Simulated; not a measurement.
# As4Os2, PBE: a self-consistent calculation at fixed positions

Program: an electronic-structure code (development build), plane waves with its own PAW datasets. The cell is a known structure type with other elements put in, then strained and with its atoms displaced. It was generated, and needn't be a real material.

## Input

Lengths are in Å, energies in eV and positions fractional. Keys for the starting density, mixing and convergence are left out.

```yaml
crystal:
  lattice:
    - [5.348147, -0.000852, -0.155751]
    - [-0.000959, 6.083995, 0.079136]
    - [-0.084198, 0.038016, 3.010495]
  atoms:
    - { symbol: As, position: [0.192451, 0.353925, 0.94739] }
    - { symbol: As, position: [0.860991, 0.598255, 0.981615] }
    - { symbol: As, position: [0.700848, 0.145637, 0.511683] }
    - { symbol: As, position: [0.355518, 0.892278, 0.520799] }
    - { symbol: Os, position: [0.992338, 0.95723, 0.061195] }
    - { symbol: Os, position: [0.488372, 0.487898, 0.429477] }
kpoints:
  mp_grid: { grid: [4, 3, 6], shift: [0.0, 0.0, 0.0] }
magnetization:
  spin_polarized: false
scf:
  occupations: { method: fermi_dirac }
  lower_state_search: "off"
hamiltonian:
  pseudopotentials: { kind: paw }
  xc: pbe
basis:
  ecutwfc: 420
```

## Result

- Free energy: -42192.6056 eV per cell, -7032.1009 eV per atom (its zero depends on the PAW datasets)
- Energy extrapolated to zero smearing: -42192.5957 eV per cell
- Valence electrons: 92
- k-points at the start of the run: 38
- Spin: not polarised

Electrons near each atom are the smooth valence density's integral over a sphere (radii in Å: As 1.40, Os 1.40). The spheres may overlap, only waves up to 11 Å⁻¹ are summed, and the values aren't ionic charges.

| Atom | Electrons |
|---|---|
| As 1 | 14.68 |
| As 2 | 14.50 |
| As 3 | 14.54 |
| As 4 | 14.38 |
| Os 5 | 15.22 |
| Os 6 | 15.27 |

Long-wave Fourier components of the smooth valence density, as the integral over the cell of the density times exp(-iG·r), in electrons:

| h k l | d, Å | Re | Im |
|---|---|---|---|
| 0 1 0 | 6.082 | -0.91 | -2.44 |
| 1 0 0 | 5.342 | 0.99 | -0.41 |
| 1 1 0 | 4.015 | 6.61 | 3.69 |
| 1 -1 0 | 4.012 | 5.61 | -2.96 |
| 0 2 0 | 3.041 | 17.2 | 6.50 |
| 0 0 1 | 3.006 | -0.26 | -0.98 |
| 0 1 1 | 2.723 | -9.11 | 1.70 |
| 1 0 -1 | 2.686 | 30.2 | -3.03 |
| 2 0 0 | 2.671 | -2.56 | 8.50 |
| 0 1 -1 | 2.668 | -13.3 | 3.28 |
| 1 2 0 | 2.644 | 29.8 | -1.97 |
| 1 -2 0 | 2.642 | -30.6 | 2.97 |
| 1 0 1 | 2.558 | 32.9 | -0.59 |
| 1 -1 -1 | 2.478 | 22.2 | 2.06 |

This state isn't known to be the ground state.
